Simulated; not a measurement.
# Sn8Au8Mg7, PBE: a self-consistent calculation at fixed positions

Program: an electronic-structure code (development build), plane waves with its own PAW datasets. The cell is a crystal's, with a point defect. It was generated, and needn't be a real material.

## Input

Lengths are in Å, energies in eV and positions fractional. Keys for the starting density, mixing and convergence are left out.

```yaml
crystal:
  lattice:
    - [-6.595695, 3.263891, 3.300286]
    - [3.293264, -3.244357, 6.57187]
    - [6.597491, 6.520809, 0.010566]
  atoms:
    - { symbol: Sn, position: [0.999792, 0.007675, 0.965944] }
    - { symbol: Sn, position: [0.020425, 0.025641, 0.524688] }
    - { symbol: Sn, position: [0.034085, 0.538049, 0.736169] }
    - { symbol: Sn, position: [0.04302, 0.508264, 0.276344] }
    - { symbol: Sn, position: [0.578868, 0.823615, 0.140488] }
    - { symbol: Sn, position: [0.482439, 0.748012, 0.644636] }
    - { symbol: Sn, position: [0.494038, 0.218274, 0.411084] }
    - { symbol: Sn, position: [0.515036, 0.1802, 0.914195] }
    - { symbol: Au, position: [0.108778, 0.185389, 0.288119] }
    - { symbol: Au, position: [0.067212, 0.199098, 0.768617] }
    - { symbol: Au, position: [0.083034, 0.689566, 0.024654] }
    - { symbol: Au, position: [0.154283, 0.705632, 0.560802] }
    - { symbol: Au, position: [0.643764, 0.926584, 0.361339] }
    - { symbol: Au, position: [0.637134, 0.925706, 0.910589] }
    - { symbol: Au, position: [0.570611, 0.40961, 0.64187] }
    - { symbol: Au, position: [0.609388, 0.458172, 0.126508] }
    - { symbol: Mg, position: [0.260631, 0.422968, 0.602174] }
    - { symbol: Mg, position: [0.246943, 0.369185, 0.036985] }
    - { symbol: Mg, position: [0.244076, 0.869689, 0.343413] }
    - { symbol: Mg, position: [0.201605, 0.87436, 0.811726] }
    - { symbol: Mg, position: [0.723622, 0.123538, 0.175517] }
    - { symbol: Mg, position: [0.766876, 0.087978, 0.706002] }
    - { symbol: Mg, position: [0.761993, 0.598731, 0.942368] }
kpoints:
  mp_grid: { grid: [3, 3, 2], shift: [0.0, 0.0, 0.5] }
magnetization:
  spin_polarized: false
scf:
  occupations: { method: fermi_dirac }
  lower_state_search: "off"
hamiltonian:
  pseudopotentials: { kind: paw }
  xc: pbe
basis:
  ecutwfc: 420
```

## Result

- Free energy: -166852.7129 eV per cell, -7254.4658 eV per atom (its zero depends on the PAW datasets)
- Energy extrapolated to zero smearing: -166852.5640 eV per cell
- Valence electrons: 334
- k-points at the start of the run: 9
- Spin: not polarised

Electrons near each atom are the smooth valence density's integral over a sphere (radii in Å: Sn 1.40, Au 1.40, Mg 1.40). The spheres may overlap, only waves up to 11 Å⁻¹ are summed, and the values aren't ionic charges.

| Atom | Electrons |
|---|---|
| Sn 1 | 12.42 |
| Sn 2 | 12.31 |
| Sn 3 | 12.43 |
| Sn 4 | 12.19 |
| Sn 5 | 13.04 |
| Sn 6 | 12.35 |
| Sn 7 | 12.24 |
| Sn 8 | 12.40 |
| Au 9 | 17.86 |
| Au 10 | 18.18 |
| Au 11 | 17.94 |
| Au 12 | 18.25 |
| Au 13 | 18.31 |
| Au 14 | 18.28 |
| Au 15 | 17.92 |
| Au 16 | 17.82 |
| Mg 17 | 9.19 |
| Mg 18 | 8.82 |
| Mg 19 | 8.89 |
| Mg 20 | 9.07 |
| Mg 21 | 9.26 |
| Mg 22 | 9.20 |
| Mg 23 | 9.05 |

Long-wave Fourier components of the smooth valence density, as its integral over the cell times exp(-iG·r), in electrons:

| h k l | d, Å | Re | Im |
|---|---|---|---|
| 0 0 1 | 8.851 | 11.3 | 14.5 |
| 0 1 0 | 7.919 | 19.6 | -0.48 |
| 1 0 0 | 7.591 | 6.71 | -7.00 |
| 1 0 -1 | 6.867 | -9.19 | 18.7 |
| 0 1 -1 | 6.030 | 3.12 | 13.3 |
| 1 -1 0 | 6.011 | -5.83 | 19.3 |
| 0 1 1 | 5.781 | -3.07 | -0.25 |
| 1 -1 -1 | 5.526 | 5.22 | -9.24 |
| 1 1 0 | 5.069 | 3.46 | 24.9 |
| 1 0 1 | 5.062 | 10.3 | 38.7 |
| 1 1 -1 | 4.905 | -17.6 | -21.5 |
| 1 -1 1 | 4.558 | 6.62 | -6.74 |
| 1 0 -2 | 4.446 | -10.6 | -16.0 |
| 0 0 2 | 4.425 | -3.08 | -8.72 |

This state isn't known to be the ground state.
